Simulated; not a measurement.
# Sn2S2Ni3, PBE: a self-consistent calculation at fixed positions

Program: an electronic-structure code (development build), plane waves with its own PAW datasets. The cell is a slab in vacuum. It was generated, and needn't be a real material.

## Input

Lengths are in Å, energies in eV and positions fractional. Keys for the starting density, mixing and convergence are left out.

```yaml
crystal:
  lattice:
    - [5.274763, 0.0, 0.0]
    - [2.442166, 4.67647, 0.0]
    - [0.0, 0.0, 20.03968667]
  atoms:
    - { symbol: Sn, position: [0.769605, 0.778899, 0.57584167] }
    - { symbol: S, position: [0.394918, 0.406912, 0.51347031] }
    - { symbol: S, position: [0.832707, 0.833007, 0.42415833] }
    - { symbol: Sn, position: [0.118361, 0.105433, 0.46835876] }
    - { symbol: Ni, position: [0.282317, 0.78158, 0.57212488] }
    - { symbol: Ni, position: [0.767867, 0.280381, 0.57417974] }
    - { symbol: Ni, position: [0.612147, 0.607449, 0.46077456] }
kpoints:
  mp_grid: { grid: [4, 4, 1], shift: [0.0, 0.0, 0.0] }
magnetization:
  spin_polarized: false
scf:
  occupations: { method: fermi_dirac }
  lower_state_search: "off"
hamiltonian:
  pseudopotentials: { kind: paw }
  xc: pbe
efield:
  axis: 3
  dipole_correction: true
basis:
  ecutwfc: 420
```

## Result

- Free energy: -31370.7502 eV per cell, -4481.5357 eV per atom (its zero depends on the PAW datasets)
- Energy extrapolated to zero smearing: -31370.6415 eV per cell
- Valence electrons: 94
- k-points at the start of the run: 10
- Spin: not polarised

Electrons near each atom are the smooth valence density's integral over a sphere (radii in Å: Sn 1.40, S 1.32, Ni 1.38). The spheres may overlap, only waves up to 11 Å⁻¹ are summed, and the values aren't ionic charges.

| Atom | Electrons |
|---|---|
| Sn 1 | 12.23 |
| S 2 | 5.60 |
| S 3 | 5.27 |
| Sn 4 | 12.20 |
| Ni 5 | 17.74 |
| Ni 6 | 17.69 |
| Ni 7 | 17.87 |

Long-wave Fourier components of the smooth valence density, as its integral over the cell times exp(-iG·r), in electrons:

| h k l | d, Å | Re | Im |
|---|---|---|---|
| 0 0 1 | 20.040 | -86.2 | 12.9 |
| 0 0 2 | 10.020 | 65.0 | -21.5 |
| 0 0 3 | 6.680 | -36.4 | 23.3 |
| 0 0 4 | 5.010 | 7.28 | -17.6 |
| 0 1 0 | 4.676 | -3.18 | 15.3 |
| 1 0 0 | 4.676 | -5.44 | 15.0 |
| 0 1 1 | 4.554 | 1.83 | -12.5 |
| 0 1 -1 | 4.554 | 5.03 | -14.5 |
| 1 0 1 | 4.553 | 3.34 | -12.9 |
| 1 0 -1 | 4.553 | 7.60 | -13.2 |
| 1 1 0 | 4.512 | 23.2 | -25.9 |
| 1 1 1 | 4.402 | -22.4 | 33.3 |
| 1 1 -1 | 4.402 | -20.3 | 16.4 |
| 0 1 2 | 4.238 | -1.38 | 6.73 |

This state isn't known to be the ground state.
